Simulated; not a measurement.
# MnO6MoCs2, r2SCAN: a self-consistent calculation at fixed positions

Program: an electronic-structure code (development build), plane waves with its own PAW datasets. The cell is a known structure type with other elements put in, then strained and with its atoms displaced. It was generated, and needn't be a real material.

## Input

Lengths are in Å, energies in eV and positions fractional. Keys for the starting density, mixing and convergence are left out.

```yaml
crystal:
  lattice:
    - [-0.065929, 4.458455, 4.354576]
    - [4.185782, 0.081319, 4.207327]
    - [4.252686, 4.378111, 0.014415]
  atoms:
    - { symbol: Mn, position: [0.007528, 0.990884, 0.008889] }
    - { symbol: O, position: [0.719265, 0.265365, 0.26865] }
    - { symbol: O, position: [0.262649, 0.758068, 0.271855] }
    - { symbol: O, position: [0.253614, 0.738494, 0.717704] }
    - { symbol: O, position: [0.720292, 0.285073, 0.724127] }
    - { symbol: O, position: [0.273639, 0.261761, 0.725544] }
    - { symbol: O, position: [0.751531, 0.732709, 0.232316] }
    - { symbol: Mo, position: [0.47213, 0.522399, 0.473799] }
    - { symbol: Cs, position: [0.255798, 0.233742, 0.273264] }
    - { symbol: Cs, position: [0.765571, 0.79109, 0.724947] }
kpoints:
  mp_grid: { grid: [4, 4, 4], shift: [0.5, 0.0, 0.0] }
magnetization:
  spin_polarized: false
scf:
  occupations: { method: gaussian, width: 0.1122 }
  lower_state_search: "off"
hamiltonian:
  pseudopotentials: { kind: paw }
  xc: r2scan
basis:
  ecutwfc: 500
```

## Result

- Free energy: -23651.1106 eV per cell, -2365.1111 eV per atom (its zero depends on the PAW datasets)
- Energy extrapolated to zero smearing: -23651.0679 eV per cell
- Valence electrons: 83
- k-points at the start of the run: 32
- Spin: not polarised

Electrons near each atom are the smooth valence density's integral over a sphere (radii in Å: Mn 1.40, O 0.95, Mo 1.40, Cs 1.40). The spheres may overlap, only waves up to 11 Å⁻¹ are summed, and the values aren't ionic charges.

| Atom | Electrons |
|---|---|
| Mn 1 | 13.69 |
| O 2 | 5.59 |
| O 3 | 5.71 |
| O 4 | 5.59 |
| O 5 | 5.46 |
| O 6 | 5.59 |
| O 7 | 5.52 |
| Mo 8 | 13.19 |
| Cs 9 | 6.76 |
| Cs 10 | 6.75 |

Long-wave Fourier components of the smooth valence density, as its integral over the cell times exp(-iG·r), in electrons:

| h k l | d, Å | Re | Im |
|---|---|---|---|
| 1 0 0 | 5.078 | -0.93 | -2.55 |
| 1 1 1 | 4.973 | -3.63 | -2.66 |
| 0 0 1 | 4.956 | -3.25 | -2.52 |
| 0 1 0 | 4.851 | 1.29 | 2.09 |
| 1 0 1 | 4.375 | 22.0 | 3.95 |
| 1 1 0 | 4.270 | 22.4 | 2.47 |
| 0 1 1 | 4.251 | 22.1 | 0.93 |
| 2 1 1 | 3.115 | 15.1 | 2.65 |
| 1 0 -1 | 3.061 | 15.4 | 1.66 |
| 1 1 2 | 3.050 | 15.1 | 1.77 |
| 1 -1 0 | 3.047 | 14.9 | -2.01 |
| 0 1 -1 | 3.000 | 14.3 | 0.26 |
| 1 2 1 | 2.967 | 14.4 | -4.08 |
| 2 0 1 | 2.660 | 6.00 | -4.37 |

This state isn't known to be the ground state.
